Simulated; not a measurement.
# Cs2PtCl4, PBE0: a self-consistent calculation at fixed positions

Program: an electronic-structure code (development build), plane waves with its own PAW datasets. The cell is a known structure type with other elements put in, then strained and with its atoms displaced. It was generated, and needn't be a real material.

## Input

Lengths are in Å, energies in eV and positions fractional. Keys for the starting density, mixing and convergence are left out.

```yaml
crystal:
  lattice:
    - [7.334249, 0.123424, -0.068449]
    - [0.123424, 7.500624, 0.015608]
    - [-0.04319, 0.009848, 4.683626]
  atoms:
    - { symbol: Cs, position: [0.005224, 0.499012, 0.461913] }
    - { symbol: Cs, position: [0.496718, 0.01446, 0.487675] }
    - { symbol: Pt, position: [0.991491, 0.984573, 0.036175] }
    - { symbol: Cl, position: [0.220641, 0.210935, 0.026683] }
    - { symbol: Cl, position: [0.769073, 0.24996, 0.9716] }
    - { symbol: Cl, position: [0.757791, 0.804458, 0.960086] }
    - { symbol: Cl, position: [0.267195, 0.811232, 0.965046] }
kpoints:
  mp_grid: { grid: [2, 1, 2], shift: [0, 0, 0] }
magnetization:
  spin_polarized: false
scf:
  occupations: { method: fermi_dirac }
hamiltonian:
  pseudopotentials: { kind: paw }
  xc: pbe0
basis:
  ecutwfc: 420
```

## Result

The hybrid ran on the mesh above. Its free energy and density were then corrected to a 3×3×4 mesh, by adding the change that a PBE run showed between the two meshes.

- Free energy: -28202.6230 eV per cell, -4028.9461 eV per atom (its zero depends on the PAW datasets)
- Valence electrons: 64
- k-points at the start of the run: 4
- Spin: not polarised

Electrons near each atom are the smooth valence density's integral over a sphere (radii in Å: Cs 1.40, Pt 1.40, Cl 1.28). The spheres may overlap, only waves up to 11 Å⁻¹ are summed, and the values aren't ionic charges.

| Atom | Electrons |
|---|---|
| Cs 1 | 6.69 |
| Cs 2 | 6.71 |
| Pt 3 | 16.89 |
| Cl 4 | 6.25 |
| Cl 5 | 6.19 |
| Cl 6 | 6.33 |
| Cl 7 | 6.24 |

Long-wave Fourier components of the smooth valence density, as the integral over the cell of the density times exp(-iG·r), in electrons:

| h k l | d, Å | Re | Im |
|---|---|---|---|
| 0 1 0 | 7.497 | 22.4 | 0.20 |
| 1 0 0 | 7.330 | 17.9 | 0.58 |
| 1 1 0 | 5.331 | 2.98 | -0.72 |
| 1 -1 0 | 5.156 | 2.99 | -0.69 |
| 0 0 1 | 4.683 | 24.1 | -2.43 |
| 1 0 -1 | 3.980 | 15.7 | 4.72 |
| 0 1 1 | 3.980 | 15.3 | -0.54 |
| 0 1 -1 | 3.964 | 18.7 | 2.67 |
| 1 0 1 | 3.913 | 12.3 | -2.79 |
| 0 2 0 | 3.749 | 5.75 | 5.64 |
| 2 0 0 | 3.665 | 3.63 | 2.10 |
| 1 1 -1 | 3.536 | 19.5 | -1.01 |
| 1 1 1 | 3.501 | 19.9 | -1.46 |
| 1 -1 -1 | 3.495 | 19.8 | 2.94 |

This state isn't known to be the ground state.
